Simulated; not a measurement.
# Mo2O7AsAg4, a composed functional: a self-consistent calculation at fixed positions

Program: an electronic-structure code (development build), plane waves with its own PAW datasets. The cell is a crystal's, with a point defect. It was generated, and needn't be a real material.

## Input

Lengths are in Å, energies in eV and positions fractional. Keys for the starting density, mixing and convergence are left out.

```yaml
crystal:
  lattice:
    - [0.251734, 4.485572, 4.515603]
    - [4.696, 0.039033, 4.728304]
    - [4.789069, 4.791342, -0.054036]
  atoms:
    - { symbol: Mo, position: [0.996647, 0.996806, 0.007903] }
    - { symbol: Mo, position: [0.268016, 0.234991, 0.238914] }
    - { symbol: O, position: [0.380075, 0.363069, 0.389552] }
    - { symbol: O, position: [0.360554, 0.877026, 0.880987] }
    - { symbol: O, position: [0.39041, 0.3445, 0.882137] }
    - { symbol: O, position: [0.879657, 0.365369, 0.874923] }
    - { symbol: As, position: [0.859823, 0.385047, 0.376163] }
    - { symbol: O, position: [0.884001, 0.872358, 0.867851] }
    - { symbol: O, position: [0.36502, 0.879257, 0.37143] }
    - { symbol: O, position: [0.884252, 0.868531, 0.368426] }
    - { symbol: Ag, position: [0.136147, 0.62331, 0.619436] }
    - { symbol: Ag, position: [0.616456, 0.639374, 0.120883] }
    - { symbol: Ag, position: [0.634869, 0.135013, 0.607521] }
    - { symbol: Ag, position: [0.637663, 0.63715, 0.62062] }
kpoints:
  mp_grid: { grid: [4, 4, 3], shift: [0.5, 0.5, 0.5] }
magnetization:
  spin_polarized: false
scf:
  occupations: { method: fermi_dirac }
  lower_state_search: "off"
hamiltonian:
  pseudopotentials: { kind: paw }
  xc: { exchange: { b88: 0.4, rpw86: 0.6 }, correlation: vwn5 }
basis:
  ecutwfc: 420
```

## Result

- Free energy: -49747.6571 eV per cell, -3553.4041 eV per atom (its zero depends on the PAW datasets)
- Energy extrapolated to zero smearing: -49747.5722 eV per cell
- Valence electrons: 161
- k-points at the start of the run: 24
- Spin: not polarised

Electrons near each atom are the smooth valence density's integral over a sphere (radii in Å: Mo 1.40, O 0.95, As 1.40, Ag 1.40). The spheres may overlap, only waves up to 11 Å⁻¹ are summed, and the values aren't ionic charges.

| Atom | Electrons |
|---|---|
| Mo 1 | 12.88 |
| Mo 2 | 13.18 |
| O 3 | 5.61 |
| O 4 | 5.71 |
| O 5 | 5.63 |
| O 6 | 5.60 |
| As 7 | 15.25 |
| O 8 | 5.58 |
| O 9 | 5.67 |
| O 10 | 5.63 |
| Ag 11 | 18.01 |
| Ag 12 | 18.17 |
| Ag 13 | 18.27 |
| Ag 14 | 18.15 |

Long-wave Fourier components of the smooth valence density, as its integral over the cell times exp(-iG·r), in electrons:

| h k l | d, Å | Re | Im |
|---|---|---|---|
| 0 0 1 | 5.514 | -18.5 | 4.42 |
| 1 1 1 | 5.430 | -17.9 | -8.28 |
| 0 1 0 | 5.367 | -14.7 | 7.42 |
| 1 0 0 | 5.047 | -7.97 | 17.7 |
| 1 1 0 | 4.641 | 0.50 | -6.42 |
| 0 1 1 | 4.605 | 2.67 | 5.10 |
| 1 0 1 | 4.603 | 0.08 | -6.85 |
| 1 1 2 | 3.387 | 22.8 | 3.99 |
| 0 1 -1 | 3.370 | 23.1 | 1.95 |
| 1 2 1 | 3.332 | 22.7 | 3.92 |
| 1 0 -1 | 3.209 | 9.88 | -4.62 |
| 2 1 1 | 3.175 | 10.4 | 2.07 |
| 1 -1 0 | 3.138 | 9.68 | -3.42 |
| 1 0 2 | 2.876 | 16.7 | 28.6 |

This state isn't known to be the ground state.
